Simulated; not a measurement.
# Ta2O6Ag2, a composed functional: a self-consistent calculation at fixed positions

Program: an electronic-structure code (development build), plane waves with its own PAW datasets. The cell is disordered. It was generated, and needn't be a real material.

## Input

Lengths are in Å, energies in eV and positions fractional. Keys for the starting density, mixing and convergence are left out.

```yaml
crystal:
  lattice:
    - [5.166998, 0.397404, -0.148092]
    - [0.38626, 4.853642, 0.281592]
    - [-0.286258, 0.346951, 5.134713]
  atoms:
    - { symbol: Ta, position: [0.872453, 0.730798, 0.139977] }
    - { symbol: Ta, position: [0.070043, 0.218454, 0.559938] }
    - { symbol: O, position: [0.603312, 0.334549, 0.353125] }
    - { symbol: O, position: [0.569479, 0.467537, 0.942631] }
    - { symbol: O, position: [0.549567, 0.270817, 0.683202] }
    - { symbol: O, position: [0.342816, 0.633523, 0.129885] }
    - { symbol: O, position: [0.102298, 0.72233, 0.70184] }
    - { symbol: O, position: [0.894362, 0.222255, 0.033097] }
    - { symbol: Ag, position: [0.486994, 0.7336, 0.526954] }
    - { symbol: Ag, position: [0.340243, 0.133372, 0.090714] }
kpoints:
  mp_grid: { grid: [4, 4, 4], shift: [0.5, 0.5, 0.0] }
magnetization:
  spin_polarized: false
scf:
  occupations: { method: fermi_dirac }
  lower_state_search: "off"
hamiltonian:
  pseudopotentials: { kind: paw }
  xc: { exchange: r2scan, correlation: pbe }
basis:
  ecutwfc: 500
```

## Result

- Free energy: -38481.5012 eV per cell, -3848.1501 eV per atom (its zero depends on the PAW datasets)
- Energy extrapolated to zero smearing: -38481.4229 eV per cell
- Valence electrons: 100
- k-points at the start of the run: 32
- Spin: not polarised

Electrons near each atom are the smooth valence density's integral over a sphere (radii in Å: Ta 1.40, O 0.95, Ag 1.40). The spheres may overlap, only waves up to 11 Å⁻¹ are summed, and the values aren't ionic charges.

| Atom | Electrons |
|---|---|
| Ta 1 | 10.55 |
| Ta 2 | 10.54 |
| O 3 | 5.51 |
| O 4 | 5.52 |
| O 5 | 5.50 |
| O 6 | 5.52 |
| O 7 | 5.49 |
| O 8 | 5.52 |
| Ag 9 | 18.16 |
| Ag 10 | 18.16 |

Long-wave Fourier components of the smooth valence density, as its integral over the cell times exp(-iG·r), in electrons:

| h k l | d, Å | Re | Im |
|---|---|---|---|
| 1 0 0 | 5.098 | -17.9 | -9.50 |
| 0 0 1 | 5.092 | 1.68 | -7.40 |
| 0 1 0 | 4.776 | -2.34 | -2.72 |
| 1 1 0 | 3.813 | 2.17 | -12.6 |
| 1 0 -1 | 3.795 | 5.39 | -4.15 |
| 0 1 1 | 3.743 | 2.71 | -14.0 |
| 1 0 1 | 3.437 | 5.12 | 0.41 |
| 0 1 -1 | 3.271 | 4.85 | -8.11 |
| 1 -1 0 | 3.230 | 7.56 | -5.68 |
| 1 1 1 | 3.102 | -7.93 | 20.8 |
| 1 1 -1 | 3.005 | -8.39 | 2.98 |
| 1 -1 -1 | 2.939 | 9.70 | -16.4 |
| 1 -1 1 | 2.556 | -1.69 | -21.4 |
| 2 0 0 | 2.549 | 16.5 | 7.71 |

This state isn't known to be the ground state.
